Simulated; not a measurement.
# Zn4Ag2Au2, PBE: a self-consistent calculation at fixed positions

Program: an electronic-structure code (development build), plane waves with its own PAW datasets. The cell is strained, with displaced atoms. It was generated, and needn't be a real material.

## Input

Lengths are in Å, energies in eV and positions fractional. Keys for the starting density, mixing and convergence are left out.

```yaml
crystal:
  lattice:
    - [-3.229882, 0.00504, 3.270103]
    - [3.163962, -0.008125, 3.204183]
    - [-0.013166, 6.431552, -0.003085]
  atoms:
    - { symbol: Zn, position: [0.998299, 0.499894, 0.231399] }
    - { symbol: Zn, position: [0.517797, 0.036108, 0.739027] }
    - { symbol: Zn, position: [0.983119, 0.471648, 0.761601] }
    - { symbol: Zn, position: [0.549899, 0.003989, 0.263728] }
    - { symbol: Ag, position: [0.95496, 0.000306, 0.017412] }
    - { symbol: Ag, position: [0.48637, 0.510489, 0.496313] }
    - { symbol: Au, position: [0.001198, 0.004676, 0.502723] }
    - { symbol: Au, position: [0.528918, 0.537163, 0.007727] }
kpoints:
  mp_grid: { grid: [4, 4, 3], shift: [0.0, 0.5, 0.5] }
magnetization:
  spin_polarized: false
scf:
  occupations: { method: fermi_dirac }
  lower_state_search: "off"
hamiltonian:
  pseudopotentials: { kind: paw }
  xc: pbe
basis:
  ecutwfc: 420
```

## Result

- Free energy: -54756.6769 eV per cell, -6844.5846 eV per atom (its zero depends on the PAW datasets)
- Energy extrapolated to zero smearing: -54756.6500 eV per cell
- Valence electrons: 124
- k-points at the start of the run: 24
- Spin: not polarised

Electrons near each atom are the smooth valence density's integral over a sphere (radii in Å: Zn 1.40, Ag 1.40, Au 1.40). The spheres may overlap, only waves up to 11 Å⁻¹ are summed, and the values aren't ionic charges.

| Atom | Electrons |
|---|---|
| Zn 1 | 11.23 |
| Zn 2 | 11.19 |
| Zn 3 | 11.20 |
| Zn 4 | 11.34 |
| Ag 5 | 18.19 |
| Ag 6 | 18.06 |
| Au 7 | 17.87 |
| Au 8 | 17.88 |

Long-wave Fourier components of the smooth valence density, as its integral over the cell times exp(-iG·r), in electrons:

| h k l | d, Å | Re | Im |
|---|---|---|---|
| 0 0 1 | 6.431 | 0.26 | -2.75 |
| 1 0 0 | 4.596 | 0.17 | 11.1 |
| 0 1 0 | 4.503 | 0.34 | -0.23 |
| 1 0 1 | 3.743 | 5.52 | 6.89 |
| 1 0 -1 | 3.735 | 2.56 | 8.31 |
| 0 1 -1 | 3.695 | -5.29 | 3.11 |
| 0 1 1 | 3.682 | 2.10 | 2.17 |
| 1 1 0 | 3.237 | 16.2 | 1.74 |
| 0 0 2 | 3.216 | 16.5 | -4.37 |
| 1 -1 0 | 3.196 | 16.0 | 8.67 |
| 1 1 -1 | 2.892 | -4.25 | -0.02 |
| 1 1 1 | 2.890 | 0.52 | -3.21 |
| 1 -1 1 | 2.867 | 2.28 | -0.42 |
| 1 -1 -1 | 2.858 | -3.81 | 4.01 |

This state isn't known to be the ground state.
